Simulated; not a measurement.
# HPt, a composed functional: a self-consistent calculation at fixed positions

Program: an electronic-structure code (development build), plane waves with its own PAW datasets. The cell is a known structure type with other elements put in, at an estimated volume. It was generated, and needn't be a real material.

## Input

Lengths are in Å, energies in eV and positions fractional. Keys for the starting density, mixing and convergence are left out.

```yaml
crystal:
  lattice:
    - [0.0, 2.060513, 2.060513]
    - [2.060513, 0.0, 2.060513]
    - [2.060513, 2.060513, 0.0]
  atoms:
    - { symbol: H, position: [0.0, 0.0, 0.0] }
    - { symbol: Pt, position: [0.5, 0.5, 0.5] }
kpoints:
  mp_grid: { grid: [5, 5, 5], shift: [0, 0, 0] }
magnetization:
  spin_polarized: false
scf:
  occupations: { method: gaussian, width: 0.0784 }
hamiltonian:
  pseudopotentials: { kind: paw }
  xc:
    exchange: pbe
    correlation: pbe
    exx: { coeff: 0.117, omega: 0.291 }
basis:
  ecutwfc: 420
```

## Result

The hybrid ran on the mesh above. Its free energy and density were then corrected to a 7×7×7 mesh, by adding the change that a PBE run showed between the two meshes.

- Free energy: -12539.4100 eV per cell, -6269.7050 eV per atom (its zero depends on the PAW datasets)
- Valence electrons: 19
- k-points at the start of the run: 10
- Spin: not polarised

Electrons near each atom are the smooth valence density's integral over a sphere (radii in Å: H 0.66, Pt 1.40). The spheres may overlap, only waves up to 11 Å⁻¹ are summed, and the values aren't ionic charges.

| Atom | Electrons |
|---|---|
| H 1 | 0.60 |
| Pt 2 | 17.11 |

Long-wave Fourier components of the smooth valence density, as the integral over the cell of the density times exp(-iG·r), in electrons:

| h k l | d, Å | Re | Im |
|---|---|---|---|
| 0 0 1 | 2.379 | -7.92 | 0.00 |
| 0 1 0 | 2.379 | -7.92 | 0.00 |
| 1 0 0 | 2.379 | -7.92 | 0.00 |
| 1 1 1 | 2.379 | -7.92 | 0.00 |
| 0 1 1 | 2.061 | 7.10 | 0.00 |
| 1 0 1 | 2.061 | 7.10 | 0.00 |
| 1 1 0 | 2.061 | 7.10 | 0.00 |
| 0 1 -1 | 1.457 | 3.25 | 0.00 |
| 1 0 -1 | 1.457 | 3.25 | 0.00 |
| 1 1 2 | 1.457 | 3.25 | 0.00 |
| 1 2 1 | 1.457 | 3.25 | 0.00 |
| 1 -1 0 | 1.457 | 3.25 | 0.00 |
| 2 1 1 | 1.457 | 3.25 | 0.00 |
| 0 1 2 | 1.242 | -1.60 | 0.00 |

This state isn't known to be the ground state.
